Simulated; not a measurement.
# Li4Sn2Cu2, PBE: a self-consistent calculation at fixed positions

Program: an electronic-structure code (development build), plane waves with its own PAW datasets. The cell is strained, with displaced atoms. It was generated, and needn't be a real material.

## Input

Lengths are in Å, energies in eV and positions fractional. Keys for the starting density, mixing and convergence are left out.

```yaml
crystal:
  lattice:
    - [-3.24515, 6.374864, 3.374585]
    - [3.232432, 0.034186, 3.293495]
    - [3.226818, 3.158366, 0.0398]
  atoms:
    - { symbol: Li, position: [0.254744, 0.750027, 0.488876] }
    - { symbol: Li, position: [0.766437, 0.214838, 0.481272] }
    - { symbol: Sn, position: [0.98365, 0.995625, 0.994438] }
    - { symbol: Sn, position: [0.50792, 0.532231, 0.965416] }
    - { symbol: Cu, position: [0.362807, 0.090577, 0.787451] }
    - { symbol: Cu, position: [0.891039, 0.685391, 0.700501] }
    - { symbol: Li, position: [0.129492, 0.351203, 0.316826] }
    - { symbol: Li, position: [0.619384, 0.903189, 0.240788] }
kpoints:
  mp_grid: { grid: [3, 5, 5], shift: [0.0, 0.5, 0.5] }
magnetization:
  spin_polarized: false
scf:
  occupations: { method: fermi_dirac }
  lower_state_search: "off"
hamiltonian:
  pseudopotentials: { kind: paw }
  xc: pbe
basis:
  ecutwfc: 420
```

## Result

- Free energy: -26119.6102 eV per cell, -3264.9513 eV per atom (its zero depends on the PAW datasets)
- Energy extrapolated to zero smearing: -26119.5721 eV per cell
- Valence electrons: 78
- k-points at the start of the run: 38
- Spin: not polarised

Electrons near each atom are the smooth valence density's integral over a sphere (radii in Å: Li 1.40, Sn 1.40, Cu 1.40). The spheres may overlap, only waves up to 11 Å⁻¹ are summed, and the values aren't ionic charges.

| Atom | Electrons |
|---|---|
| Li 1 | 2.70 |
| Li 2 | 2.71 |
| Sn 3 | 12.35 |
| Sn 4 | 12.29 |
| Cu 5 | 18.33 |
| Cu 6 | 18.44 |
| Li 7 | 2.78 |
| Li 8 | 2.81 |

Long-wave Fourier components of the smooth valence density, as the integral over the cell of the density times exp(-iG·r), in electrons:

| h k l | d, Å | Re | Im |
|---|---|---|---|
| 1 0 0 | 7.529 | 2.27 | -0.51 |
| 0 1 0 | 3.924 | 8.42 | 7.96 |
| 0 1 1 | 3.902 | -0.85 | 1.12 |
| 1 0 1 | 3.808 | -4.71 | -3.60 |
| 2 0 0 | 3.764 | 15.8 | 28.7 |
| 1 1 1 | 3.754 | 14.1 | -26.8 |
| 1 -1 0 | 3.702 | 17.1 | -23.9 |
| 0 0 1 | 3.693 | 12.9 | 28.5 |
| 1 1 0 | 3.293 | -10.7 | 1.78 |
| 1 -1 -1 | 3.233 | -12.8 | -2.98 |
| 2 0 1 | 3.164 | -12.7 | 3.11 |
| 2 1 1 | 2.995 | -4.15 | -1.42 |
| 1 0 -1 | 2.975 | -8.25 | -3.78 |
| 2 -1 0 | 2.933 | 2.21 | 2.82 |

This state isn't known to be the ground state.
